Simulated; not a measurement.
# Bi4Pd2F8, PBE: a self-consistent calculation at fixed positions

Program: an electronic-structure code (development build), plane waves with its own PAW datasets. The cell is a known structure type with other elements put in, at an estimated volume. It was generated, and needn't be a real material.

## Input

Lengths are in Å, energies in eV and positions fractional. Keys for the starting density, mixing and convergence are left out.

```yaml
crystal:
  lattice:
    - [0.0, 0.0, 6.053814]
    - [4.417163, -4.417163, 3.026907]
    - [4.417163, 4.417163, -3.026907]
  atoms:
    - { symbol: Bi, position: [0.3222, 0.8556, 0.5] }
    - { symbol: Bi, position: [0.1778, 0.5, 0.8556] }
    - { symbol: Bi, position: [0.6778, 0.1444, 0.5] }
    - { symbol: Bi, position: [0.8222, 0.5, 0.1444] }
    - { symbol: Pd, position: [0.1699, 0.0, 0.0] }
    - { symbol: Pd, position: [0.6699, 0.0, 0.0] }
    - { symbol: F, position: [0.248, 0.112, 0.308] }
    - { symbol: F, position: [0.36, 0.692, 0.112] }
    - { symbol: F, position: [0.052, 0.888, 0.692] }
    - { symbol: F, position: [0.94, 0.308, 0.888] }
    - { symbol: F, position: [0.748, 0.692, 0.888] }
    - { symbol: F, position: [0.86, 0.888, 0.308] }
    - { symbol: F, position: [0.552, 0.308, 0.112] }
    - { symbol: F, position: [0.44, 0.112, 0.692] }
kpoints:
  mp_grid: { grid: [4, 3, 3], shift: [0.5, 0.5, 0.5] }
magnetization:
  spin_polarized: false
scf:
  occupations: { method: fermi_dirac }
  lower_state_search: "off"
hamiltonian:
  pseudopotentials: { kind: paw }
  xc: pbe
basis:
  ecutwfc: 420
```

## Result

- Free energy: -69987.7180 eV per cell, -4999.1227 eV per atom (its zero depends on the PAW datasets)
- Energy extrapolated to zero smearing: -69987.5532 eV per cell
- Valence electrons: 152
- k-points at the start of the run: 12
- Spin: not polarised

Electrons near each atom are the smooth valence density's integral over a sphere (radii in Å: Bi 1.40, Pd 1.40, F 0.96). The spheres may overlap, only waves up to 11 Å⁻¹ are summed, and the values aren't ionic charges.

| Atom | Electrons |
|---|---|
| Bi 1 | 12.68 |
| Bi 2 | 12.68 |
| Bi 3 | 12.68 |
| Bi 4 | 12.68 |
| Pd 5 | 17.49 |
| Pd 6 | 17.49 |
| F 7 | 6.74 |
| F 8 | 6.74 |
| F 9 | 6.74 |
| F 10 | 6.74 |
| F 11 | 6.74 |
| F 12 | 6.74 |
| F 13 | 6.74 |
| F 14 | 6.74 |

Long-wave Fourier components of the smooth valence density, as its integral over the cell times exp(-iG·r), in electrons:

| h k l | d, Å | Re | Im |
|---|---|---|---|
| 0 0 1 | 6.247 | 33.3 | 0.00 |
| 0 1 0 | 6.247 | 33.3 | 0.00 |
| 0 1 1 | 4.417 | -10.6 | 0.00 |
| 0 1 -1 | 4.417 | -10.6 | 0.00 |
| 1 0 1 | 3.309 | 15.8 | 11.6 |
| 1 0 -2 | 3.309 | -15.8 | -11.6 |
| 1 1 1 | 3.309 | -15.8 | -11.6 |
| 1 1 -2 | 3.309 | 15.8 | 11.6 |
| 1 2 0 | 3.309 | 15.8 | 11.6 |
| 1 2 -1 | 3.309 | -15.8 | -11.6 |
| 1 -1 0 | 3.309 | -15.8 | -11.6 |
| 1 -1 -1 | 3.309 | 15.8 | 11.6 |
| 0 0 2 | 3.123 | 23.8 | 0.00 |
| 0 2 0 | 3.123 | 23.8 | 0.00 |

This state isn't known to be the ground state.
